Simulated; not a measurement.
# S4DyMo2, r2SCAN: a self-consistent calculation at fixed positions

Program: an electronic-structure code (development build), plane waves with its own PAW datasets. The cell is a known structure type with other elements put in, then strained and with its atoms displaced. It was generated, and needn't be a real material.

## Input

Lengths are in Å, energies in eV and positions fractional. Keys for the starting density, mixing and convergence are left out.

```yaml
crystal:
  lattice:
    - [-0.030104, 3.325159, 0.002217]
    - [6.102488, -0.055342, -0.025681]
    - [-2.737267, 1.683502, -6.002159]
  atoms:
    - { symbol: S, position: [0.382777, 0.970241, 0.269169] }
    - { symbol: S, position: [0.650752, 0.021351, 0.72498] }
    - { symbol: Dy, position: [0.00747, 0.994034, 0.002907] }
    - { symbol: S, position: [0.88663, 0.456081, 0.221387] }
    - { symbol: S, position: [0.106242, 0.538525, 0.790086] }
    - { symbol: Mo, position: [0.262309, 0.690016, 0.489875] }
    - { symbol: Mo, position: [0.74001, 0.3092, 0.518971] }
kpoints:
  mp_grid: { grid: [6, 3, 3], shift: [0.5, 0.5, 0.0] }
magnetization:
  spin_polarized: false
scf:
  occupations: { method: fermi_dirac, width: 0.0249 }
  lower_state_search: standard
hamiltonian:
  pseudopotentials: { kind: paw }
  xc: r2scan
total_charge: -1
basis:
  ecutwfc: 500
```

## Result

- Free energy: -24164.8355 eV per cell, -3452.1194 eV per atom (its zero depends on the PAW datasets)
- Energy extrapolated to zero smearing: -24164.8173 eV per cell
- Valence electrons: 73
- k-points at the start of the run: 27
- Spin: not polarised

Electrons near each atom are the smooth valence density's integral over a sphere (radii in Å: S 1.32, Dy 1.40, Mo 1.40). The spheres may overlap, only waves up to 11 Å⁻¹ are summed, and the values aren't ionic charges.

| Atom | Electrons |
|---|---|
| S 1 | 5.71 |
| S 2 | 5.69 |
| Dy 3 | 18.51 |
| S 4 | 5.66 |
| S 5 | 5.66 |
| Mo 6 | 12.82 |
| Mo 7 | 12.81 |

Long-wave Fourier components of the smooth valence density, as its integral over the cell times exp(-iG·r), in electrons:

| h k l | d, Å | Re | Im |
|---|---|---|---|
| 0 0 1 | 6.015 | -5.43 | 0.23 |
| 0 1 0 | 5.568 | 8.81 | 0.71 |
| 0 1 -1 | 5.310 | 20.9 | 1.14 |
| 0 1 1 | 3.443 | 19.1 | 0.12 |
| 0 1 -2 | 3.262 | 10.4 | 1.39 |
| 1 0 0 | 3.206 | 12.7 | -0.09 |
| 1 0 1 | 3.204 | 13.7 | -0.58 |
| 0 2 -1 | 3.046 | 21.1 | 1.41 |
| 0 0 2 | 3.007 | 17.9 | -1.18 |
| 1 -1 1 | 2.941 | 21.0 | -1.42 |
| 1 1 0 | 2.897 | 21.1 | -0.07 |
| 0 2 0 | 2.784 | 10.2 | 1.23 |
| 1 -1 0 | 2.673 | -7.71 | -0.45 |
| 0 2 -2 | 2.655 | -7.46 | 0.11 |

This state isn't known to be the ground state.
